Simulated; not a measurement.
# YGePt, r2SCAN: a self-consistent calculation at fixed positions

Program: an electronic-structure code (development build), plane waves with its own PAW datasets. The cell is a known structure type with other elements put in, at an estimated volume. It was generated, and needn't be a real material.

## Input

Lengths are in Å, energies in eV and positions fractional. Keys for the starting density, mixing and convergence are left out.

```yaml
crystal:
  lattice:
    - [0.0, 3.107459, 3.107459]
    - [3.107459, 0.0, 3.107459]
    - [3.107459, 3.107459, 0.0]
  atoms:
    - { symbol: "Y", position: [0.5, 0.5, 0.5] }
    - { symbol: Ge, position: [0.0, 0.0, 0.0] }
    - { symbol: Pt, position: [0.25, 0.25, 0.25] }
kpoints:
  mp_grid: { grid: [5, 5, 5], shift: [0.0, 0.0, 0.0] }
magnetization:
  spin_polarized: false
scf:
  occupations: { method: fermi_dirac }
  lower_state_search: "off"
hamiltonian:
  pseudopotentials: { kind: paw }
  xc: r2scan
basis:
  ecutwfc: 500
```

## Result

- Free energy: -20702.2837 eV per cell, -6900.7612 eV per atom (its zero depends on the PAW datasets)
- Energy extrapolated to zero smearing: -20702.2435 eV per cell
- Valence electrons: 43
- k-points at the start of the run: 10
- Spin: not polarised

Electrons near each atom are the smooth valence density's integral over a sphere (radii in Å: Y 1.40, Ge 1.40, Pt 1.40). The spheres may overlap, only waves up to 11 Å⁻¹ are summed, and the values aren't ionic charges.

| Atom | Electrons |
|---|---|
| Y 1 | 9.17 |
| Ge 2 | 13.08 |
| Pt 3 | 17.28 |

Long-wave Fourier components of the smooth valence density, as the integral over the cell of the density times exp(-iG·r), in electrons:

| h k l | d, Å | Re | Im |
|---|---|---|---|
| 0 0 1 | 3.588 | 4.29 | -12.6 |
| 0 1 0 | 3.588 | 4.29 | -12.6 |
| 1 0 0 | 3.588 | 4.29 | -12.6 |
| 1 1 1 | 3.588 | 4.29 | 12.6 |
| 0 1 1 | 3.107 | 4.09 | 0.00 |
| 1 0 1 | 3.107 | 4.09 | 0.00 |
| 1 1 0 | 3.107 | 4.09 | 0.00 |
| 1 2 1 | 2.197 | 18.6 | 0.00 |
| 2 1 1 | 2.197 | 18.6 | 0.00 |
| 0 1 -1 | 2.197 | 18.6 | 0.00 |
| 1 0 -1 | 2.197 | 18.6 | 0.00 |
| 1 1 2 | 2.197 | 18.6 | 0.00 |
| 1 -1 0 | 2.197 | 18.6 | 0.00 |
| 0 1 2 | 1.874 | 4.42 | 5.55 |

This state isn't known to be the ground state.
